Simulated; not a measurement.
# Li2OsGaS4, PBEsol with spin-orbit coupling: a self-consistent calculation at fixed positions

Program: an electronic-structure code (development build), plane waves with its own PAW datasets. The cell is a known structure type with other elements put in, then strained and with its atoms displaced. It was generated, and needn't be a real material.

## Input

Lengths are in Å, energies in eV and positions fractional. Keys for the starting density, mixing and convergence are left out.

```yaml
crystal:
  lattice:
    - [-3.063997, 3.066197, 3.784397]
    - [3.091766, -3.153513, 3.880561]
    - [3.227985, 3.317501, -3.857357]
  atoms:
    - { symbol: Li, position: [0.766045, 0.249787, 0.496491] }
    - { symbol: Li, position: [0.254981, 0.747615, 0.486705] }
    - { symbol: Os, position: [0.51304, 0.508511, 0.99861] }
    - { symbol: Ga, position: [0.997136, 0.986545, 0.987311] }
    - { symbol: S, position: [0.342331, 0.348391, 0.386743] }
    - { symbol: S, position: [0.63032, 0.017113, 0.991957] }
    - { symbol: S, position: [0.954596, 0.976389, 0.626979] }
    - { symbol: S, position: [0.063643, 0.668012, 0.015803] }
kpoints:
  mp_grid: { grid: [4, 4, 4], shift: [0.5, 0.5, 0.0] }
magnetization:
  noncollinear: true
  spin_orbit: true
scf:
  occupations: { method: gaussian, width: 0.0558 }
hamiltonian:
  pseudopotentials: { kind: paw_fr }
  xc: pbesol
basis:
  ecutwfc: 420
```

## Result

- Free energy: -18967.4976 eV per cell, -2370.9372 eV per atom (its zero depends on the PAW datasets)
- Energy extrapolated to zero smearing: -18967.4914 eV per cell
- Valence electrons: 59
- k-points at the start of the run: 32
- Spin: spinor wavefunctions, with every site's spin moment under 0.01 μB

Electrons near each atom are the smooth valence density's integral over a sphere (radii in Å: Li 1.40, Os 1.40, Ga 1.40, S 1.32). The spheres may overlap, only waves up to 11 Å⁻¹ are summed, and the values aren't ionic charges.

| Atom | Electrons |
|---|---|
| Li 1 | 2.92 |
| Li 2 | 2.95 |
| Os 3 | 14.00 |
| Ga 4 | 13.20 |
| S 5 | 5.29 |
| S 6 | 5.31 |
| S 7 | 5.40 |
| S 8 | 5.43 |

Long-wave Fourier components of the smooth valence density, as its integral over the cell times exp(-iG·r), in electrons:

| h k l | d, Å | Re | Im |
|---|---|---|---|
| 0 1 -1 | 4.958 | 1.87 | 1.23 |
| 0 1 0 | 4.892 | 2.43 | 2.02 |
| 1 0 -1 | 4.853 | 2.02 | -0.15 |
| 1 0 0 | 4.847 | 1.51 | 0.26 |
| 0 0 1 | 4.607 | 20.6 | 0.79 |
| 1 -1 0 | 4.375 | 19.8 | 0.20 |
| 1 1 -1 | 3.832 | 11.5 | -1.22 |
| 1 -1 1 | 3.188 | 13.5 | -0.08 |
| 1 -1 -1 | 3.157 | 14.4 | -2.69 |
| 1 1 -2 | 2.962 | 20.4 | 5.75 |
| 1 1 0 | 2.930 | 20.9 | 7.43 |
| 0 2 -1 | 2.914 | 20.5 | -7.74 |
| 2 0 -1 | 2.852 | 21.2 | -11.0 |
| 0 1 -2 | 2.734 | -0.99 | 4.35 |

A later search on this cell and these settings reached a state 11 meV per atom lower, so the state above isn't the ground state.
